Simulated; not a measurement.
# NaSnZn, a composed functional: a self-consistent calculation at fixed positions

Program: an electronic-structure code (development build), plane waves with its own PAW datasets. The cell is a known structure type with other elements put in, then strained and with its atoms displaced. It was generated, and needn't be a real material.

## Input

Lengths are in Å, energies in eV and positions fractional. Keys for the starting density, mixing and convergence are left out.

```yaml
crystal:
  lattice:
    - [0.02143, 3.237878, 3.323346]
    - [3.19179, 0.115037, 3.22974]
    - [3.224235, 3.176717, 0.082592]
  atoms:
    - { symbol: Na, position: [0.017685, 0.931067, 0.054931] }
    - { symbol: Sn, position: [0.29698, 0.257718, 0.285134] }
    - { symbol: Zn, position: [0.47699, 0.544091, 0.525218] }
kpoints:
  mp_grid: { grid: [3, 3, 3], shift: [0, 0, 0] }
magnetization:
  spin_polarized: false
scf:
  occupations: { method: cold, width: 0.1249 }
hamiltonian:
  pseudopotentials: { kind: paw }
  xc: { exchange: pbe, correlation: pbe, exx: { coeff: 0.22 } }
basis:
  ecutwfc: 420
```

## Result

The hybrid ran on the mesh above. Its free energy and density were then corrected to a 5×5×5 mesh, by adding the change that a PBE run showed between the two meshes.

- Free energy: -10831.8111 eV per cell, -3610.6037 eV per atom (its zero depends on the PAW datasets)
- Valence electrons: 35
- k-points at the start of the run: 14
- Spin: not polarised

Electrons near each atom are the smooth valence density's integral over a sphere (radii in Å: Na 1.40, Sn 1.40, Zn 1.40). The spheres may overlap, only waves up to 11 Å⁻¹ are summed, and the values aren't ionic charges.

| Atom | Electrons |
|---|---|
| Na 1 | 8.61 |
| Sn 2 | 12.43 |
| Zn 3 | 11.23 |

Long-wave Fourier components of the smooth valence density, as its integral over the cell times exp(-iG·r), in electrons:

| h k l | d, Å | Re | Im |
|---|---|---|---|
| 1 1 1 | 3.772 | 3.37 | 10.7 |
| 1 0 0 | 3.737 | -4.95 | -11.4 |
| 0 0 1 | 3.644 | -4.53 | -10.2 |
| 0 1 0 | 3.594 | -2.92 | -3.84 |
| 1 1 0 | 3.232 | 6.99 | 3.93 |
| 0 1 1 | 3.197 | 6.38 | -0.80 |
| 1 0 1 | 3.146 | 7.31 | 1.11 |
| 2 1 1 | 2.319 | 17.0 | -6.57 |
| 1 0 -1 | 2.277 | 18.5 | 3.01 |
| 1 2 1 | 2.268 | 16.1 | -4.95 |
| 1 1 2 | 2.262 | 16.0 | -9.42 |
| 1 -1 0 | 2.223 | 17.0 | -1.52 |
| 0 1 -1 | 2.194 | 16.6 | 4.14 |
| 2 2 1 | 1.973 | -4.70 | 1.04 |

This state isn't known to be the ground state.
